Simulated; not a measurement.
# Y4Pd4Cd4CaP2, r2SCAN: a self-consistent calculation at fixed positions

Program: an electronic-structure code (development build), plane waves with its own PAW datasets. The cell is a stack of two films. It was generated, and needn't be a real material.

## Input

Lengths are in Å, energies in eV and positions fractional. Keys for the starting density, mixing and convergence are left out.

```yaml
crystal:
  lattice:
    - [7.678752, -0.107985, -0.127033]
    - [0.105267, -7.547206, -0.051673]
    - [-0.113501, 0.04736, 6.886354]
  atoms:
    - { symbol: "Y", position: [0.161318, 0.16229, 0.419168] }
    - { symbol: "Y", position: [0.018961, 0.65798, 0.441009] }
    - { symbol: "Y", position: [0.513339, 0.821241, 0.409345] }
    - { symbol: "Y", position: [0.669102, 0.326204, 0.41364] }
    - { symbol: Pd, position: [0.963606, 0.379365, 0.144621] }
    - { symbol: Pd, position: [0.23413, 0.861374, 0.149906] }
    - { symbol: Pd, position: [0.733333, 0.624958, 0.145136] }
    - { symbol: Pd, position: [0.48086, 0.116903, 0.144463] }
    - { symbol: Cd, position: [0.349556, 0.493101, 0.131184] }
    - { symbol: Cd, position: [0.847792, 0.006566, 0.144695] }
    - { symbol: Cd, position: [0.289039, 0.826729, 0.791144] }
    - { symbol: Cd, position: [0.611871, 0.565759, 0.794802] }
    - { symbol: Ca, position: [0.953938, 0.184045, 0.815648] }
    - { symbol: P, position: [0.284364, 0.426633, 0.797666] }
    - { symbol: P, position: [0.625305, 0.955287, 0.783414] }
kpoints:
  mp_grid: { grid: [3, 3, 3], shift: [0.5, 0.5, 0.5] }
magnetization:
  spin_polarized: false
scf:
  occupations: { method: fermi_dirac }
  lower_state_search: "off"
hamiltonian:
  pseudopotentials: { kind: paw }
  xc: r2scan
total_charge: -1
basis:
  ecutwfc: 500
```

## Result

- Free energy: -79788.2692 eV per cell, -5319.2179 eV per atom (its zero depends on the PAW datasets)
- Energy extrapolated to zero smearing: -79788.1493 eV per cell
- Valence electrons: 217
- k-points at the start of the run: 14
- Spin: not polarised

Electrons near each atom are the smooth valence density's integral over a sphere (radii in Å: Y 1.40, Pd 1.40, Cd 1.40, Ca 1.40, P 1.39). The spheres may overlap, only waves up to 11 Å⁻¹ are summed, and the values aren't ionic charges.

| Atom | Electrons |
|---|---|
| Y 1 | 8.78 |
| Y 2 | 8.69 |
| Y 3 | 8.85 |
| Y 4 | 8.78 |
| Pd 5 | 17.40 |
| Pd 6 | 17.40 |
| Pd 7 | 17.40 |
| Pd 8 | 17.26 |
| Cd 9 | 18.86 |
| Cd 10 | 18.78 |
| Cd 11 | 18.80 |
| Cd 12 | 18.79 |
| Ca 13 | 8.49 |
| P 14 | 4.35 |
| P 15 | 4.28 |

Long-wave Fourier components of the smooth valence density, as its integral over the cell times exp(-iG·r), in electrons:

| h k l | d, Å | Re | Im |
|---|---|---|---|
| 1 0 0 | 7.673 | -14.5 | -2.85 |
| 0 1 0 | 7.545 | -5.83 | 15.5 |
| 0 0 1 | 6.883 | 47.1 | -46.7 |
| 1 1 0 | 5.456 | 20.2 | -31.6 |
| 1 -1 0 | 5.307 | -5.56 | 2.77 |
| 1 0 -1 | 5.209 | -11.0 | 11.9 |
| 0 1 -1 | 5.118 | 12.0 | 7.43 |
| 0 1 1 | 5.052 | -16.9 | -3.02 |
| 1 0 1 | 5.042 | 1.97 | -11.8 |
| 1 1 -1 | 4.345 | -12.3 | -19.0 |
| 1 -1 -1 | 4.230 | 7.13 | 4.58 |
| 1 1 1 | 4.209 | 32.5 | 19.1 |
| 1 -1 1 | 4.176 | 1.22 | 14.0 |
| 2 0 0 | 3.837 | -12.8 | 12.9 |

This state isn't known to be the ground state.
